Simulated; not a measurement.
# CoF6Rb2Na, PBE0: a self-consistent calculation at fixed positions

Program: an electronic-structure code (development build), plane waves with its own PAW datasets. The cell is a known structure type with other elements put in, at an estimated volume. It was generated, and needn't be a real material.

## Input

Lengths are in Å, energies in eV and positions fractional. Keys for the starting density, mixing and convergence are left out.

```yaml
crystal:
  lattice:
    - [0.0, 4.295352, 4.295352]
    - [4.295352, 0.0, 4.295352]
    - [4.295352, 4.295352, 0.0]
  atoms:
    - { symbol: Co, position: [0.0, 0.0, 0.0] }
    - { symbol: F, position: [0.7716, 0.2284, 0.2284] }
    - { symbol: F, position: [0.2284, 0.7716, 0.2284] }
    - { symbol: F, position: [0.2284, 0.7716, 0.7716] }
    - { symbol: F, position: [0.7716, 0.2284, 0.7716] }
    - { symbol: F, position: [0.2284, 0.2284, 0.7716] }
    - { symbol: F, position: [0.7716, 0.7716, 0.2284] }
    - { symbol: Rb, position: [0.25, 0.25, 0.25] }
    - { symbol: Rb, position: [0.75, 0.75, 0.75] }
    - { symbol: Na, position: [0.5, 0.5, 0.5] }
kpoints:
  mp_grid: { grid: [2, 2, 2], shift: [0, 0, 0] }
magnetization:
  spin_polarized: false
scf:
  occupations: { method: fermi_dirac }
hamiltonian:
  pseudopotentials: { kind: paw }
  xc: pbe0
total_charge: 1
basis:
  ecutwfc: 420
```

## Result

The hybrid ran on the mesh above. Its free energy and density were then corrected to a 4×4×4 mesh, by adding the change that a PBE run showed between the two meshes.

- Free energy: -18008.9333 eV per cell, -1800.8933 eV per atom (its zero depends on the PAW datasets)
- Valence electrons: 85
- k-points at the start of the run: 3
- Spin: not polarised

Electrons near each atom are the smooth valence density's integral over a sphere (radii in Å: Co 1.39, F 0.96, Rb 1.40, Na 1.40). The spheres may overlap, only waves up to 11 Å⁻¹ are summed, and the values aren't ionic charges.

| Atom | Electrons |
|---|---|
| Co 1 | 16.73 |
| F 2 | 6.64 |
| F 3 | 6.64 |
| F 4 | 6.64 |
| F 5 | 6.64 |
| F 6 | 6.64 |
| F 7 | 6.64 |
| Rb 8 | 7.47 |
| Rb 9 | 7.47 |
| Na 10 | 8.31 |

Long-wave Fourier components of the smooth valence density, as its integral over the cell times exp(-iG·r), in electrons:

| h k l | d, Å | Re | Im |
|---|---|---|---|
| 0 0 1 | 4.960 | 12.1 | 0.00 |
| 0 1 0 | 4.960 | 12.1 | 0.00 |
| 1 0 0 | 4.960 | 12.1 | 0.00 |
| 1 1 1 | 4.960 | 12.1 | 0.00 |
| 0 1 1 | 4.295 | 22.6 | 0.00 |
| 1 0 1 | 4.295 | 22.6 | 0.00 |
| 1 1 0 | 4.295 | 22.6 | 0.00 |
| 1 2 1 | 3.037 | 17.2 | 0.00 |
| 2 1 1 | 3.037 | 17.2 | 0.00 |
| 0 1 -1 | 3.037 | 17.2 | 0.00 |
| 1 0 -1 | 3.037 | 17.2 | 0.00 |
| 1 1 2 | 3.037 | 17.2 | 0.00 |
| 1 -1 0 | 3.037 | 17.2 | 0.00 |
| 0 1 2 | 2.590 | 3.77 | 0.00 |

This state isn't known to be the ground state.
